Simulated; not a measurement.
# O6Zn4B2Li2, r2SCAN: a self-consistent calculation at fixed positions

Program: an electronic-structure code (development build), plane waves with its own PAW datasets. The cell is a known structure type with other elements put in, at an estimated volume. It was generated, and needn't be a real material.

## Input

Lengths are in Å, energies in eV and positions fractional. Keys for the starting density, mixing and convergence are left out.

```yaml
crystal:
  lattice:
    - [3.713793, 2.57774, 0.0]
    - [3.713793, -2.57774, 0.0]
    - [1.35688, 0.0, -6.085288]
  atoms:
    - { symbol: O, position: [0.9067, 0.5765, 0.9137] }
    - { symbol: O, position: [0.4235, 0.0933, 0.0863] }
    - { symbol: Zn, position: [0.0, 0.0, 0.0] }
    - { symbol: B, position: [0.4888, 0.2146, 0.2167] }
    - { symbol: B, position: [0.7854, 0.5112, 0.7833] }
    - { symbol: Li, position: [0.5423, 0.7355, 0.0305] }
    - { symbol: Li, position: [0.2645, 0.4577, 0.9695] }
    - { symbol: Zn, position: [0.4933, 0.1593, 0.6755] }
    - { symbol: Zn, position: [0.8407, 0.5067, 0.3245] }
    - { symbol: O, position: [0.5051, 0.6299, 0.7868] }
    - { symbol: O, position: [0.3701, 0.4949, 0.2132] }
    - { symbol: O, position: [0.6768, 0.0606, 0.3337] }
    - { symbol: O, position: [0.9394, 0.3232, 0.6663] }
    - { symbol: Zn, position: [0.1646, 0.8354, 0.5] }
kpoints:
  mp_grid: { grid: [4, 4, 3], shift: [0.5, 0.5, 0.0] }
magnetization:
  spin_polarized: false
scf:
  occupations: { method: fermi_dirac }
  lower_state_search: "off"
hamiltonian:
  pseudopotentials: { kind: paw }
  xc: r2scan
basis:
  ecutwfc: 500
```

## Result

- Free energy: -17427.9610 eV per cell, -1244.8544 eV per atom (its zero depends on the PAW datasets)
- Energy extrapolated to zero smearing: -17427.8949 eV per cell
- Valence electrons: 96
- k-points at the start of the run: 16
- Spin: not polarised

Electrons near each atom are the smooth valence density's integral over a sphere (radii in Å: O 0.95, Zn 1.40, B 1.15, Li 1.40). The spheres may overlap, only waves up to 11 Å⁻¹ are summed, and the values aren't ionic charges.

| Atom | Electrons |
|---|---|
| O 1 | 6.23 |
| O 2 | 6.23 |
| Zn 3 | 11.20 |
| B 4 | 8.60 |
| B 5 | 8.60 |
| Li 6 | 7.43 |
| Li 7 | 7.43 |
| Zn 8 | 11.11 |
| Zn 9 | 11.11 |
| O 10 | 6.19 |
| O 11 | 6.19 |
| O 12 | 6.11 |
| O 13 | 6.11 |
| Zn 14 | 11.10 |

Long-wave Fourier components of the smooth valence density, as its integral over the cell times exp(-iG·r), in electrons:

| h k l | d, Å | Re | Im |
|---|---|---|---|
| 0 0 1 | 6.085 | 2.90 | 0.00 |
| 0 1 0 | 4.201 | -0.21 | -2.78 |
| 1 0 0 | 4.201 | -0.21 | 2.78 |
| 0 1 1 | 3.681 | 2.56 | 1.64 |
| 1 0 1 | 3.681 | 2.56 | -1.64 |
| 1 1 0 | 3.625 | 2.08 | 0.00 |
| 1 1 1 | 3.463 | 2.15 | 0.00 |
| 0 1 -1 | 3.270 | -1.56 | -1.43 |
| 1 0 -1 | 3.270 | -1.56 | 1.43 |
| 0 0 2 | 3.043 | -0.20 | 0.00 |
| 1 1 -1 | 2.853 | -6.52 | 0.00 |
| 1 1 2 | 2.629 | 18.6 | 0.00 |
| 0 1 2 | 2.627 | 5.83 | 0.76 |
| 1 0 2 | 2.627 | 5.83 | -0.76 |

This state isn't known to be the ground state.
